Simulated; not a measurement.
# CoOs, LDA with spin-orbit coupling: a self-consistent calculation at fixed positions

Program: an electronic-structure code (development build), plane waves with its own PAW datasets. The cell is a crystal's, with a point defect. It was generated, and needn't be a real material.

## Input

Lengths are in Å, energies in eV and positions fractional. Keys for the starting density, mixing and convergence are left out.

```yaml
crystal:
  lattice:
    - [0.003565, 2.982079, 2.984257]
    - [1.50046, -1.500113, 1.502985]
    - [1.490122, 1.496727, -1.496034]
  atoms:
    - { symbol: Co, position: [0.999799, 0.020555, 0.950273] }
    - { symbol: Os, position: [0.52941, 0.551533, 0.539514] }
kpoints:
  mp_grid: { grid: [4, 7, 7], shift: [0.0, 0.0, 0.0] }
magnetization:
  noncollinear: true
  spin_orbit: true
scf:
  occupations: { method: fermi_dirac, width: 0.0154 }
hamiltonian:
  pseudopotentials: { kind: paw_fr }
  xc: lda
basis:
  ecutwfc: 420
```

## Result

- Free energy: -16208.3238 eV per cell, -8104.1619 eV per atom (its zero depends on the PAW datasets)
- Energy extrapolated to zero smearing: -16208.3226 eV per cell
- Valence electrons: 33
- k-points at the start of the run: 99
- Spin: spinor wavefunctions, with every site's spin moment under 0.01 μB

Electrons near each atom are the smooth valence density's integral over a sphere (radii in Å: Co 1.39, Os 1.40). The spheres may overlap, only waves up to 11 Å⁻¹ are summed, and the values aren't ionic charges.

| Atom | Electrons |
|---|---|
| Co 1 | 16.94 |
| Os 2 | 15.04 |

Long-wave Fourier components of the smooth valence density, as its integral over the cell times exp(-iG·r), in electrons:

| h k l | d, Å | Re | Im |
|---|---|---|---|
| 1 0 0 | 4.219 | 2.86 | 2.19 |
| 0 1 0 | 2.449 | 4.38 | 0.83 |
| 0 0 1 | 2.438 | 3.79 | 5.17 |
| 1 1 0 | 2.120 | 14.8 | -4.00 |
| 0 1 -1 | 2.120 | 14.6 | -4.71 |
| 1 -1 0 | 2.117 | 15.4 | 2.07 |
| 1 0 1 | 2.112 | 14.5 | 0.75 |
| 1 0 -1 | 2.110 | 15.0 | -2.70 |
| 2 0 0 | 2.109 | 15.2 | -1.98 |
| 1 1 -1 | 1.895 | 3.89 | -2.68 |
| 1 -1 1 | 1.894 | 3.74 | 4.43 |
| 2 1 0 | 1.600 | 5.16 | 1.00 |
| 2 -1 0 | 1.597 | 4.46 | 1.18 |
| 2 0 1 | 1.596 | 4.71 | 4.12 |

A later search on this cell and these settings reached a lower state, so the state above isn't the ground state.
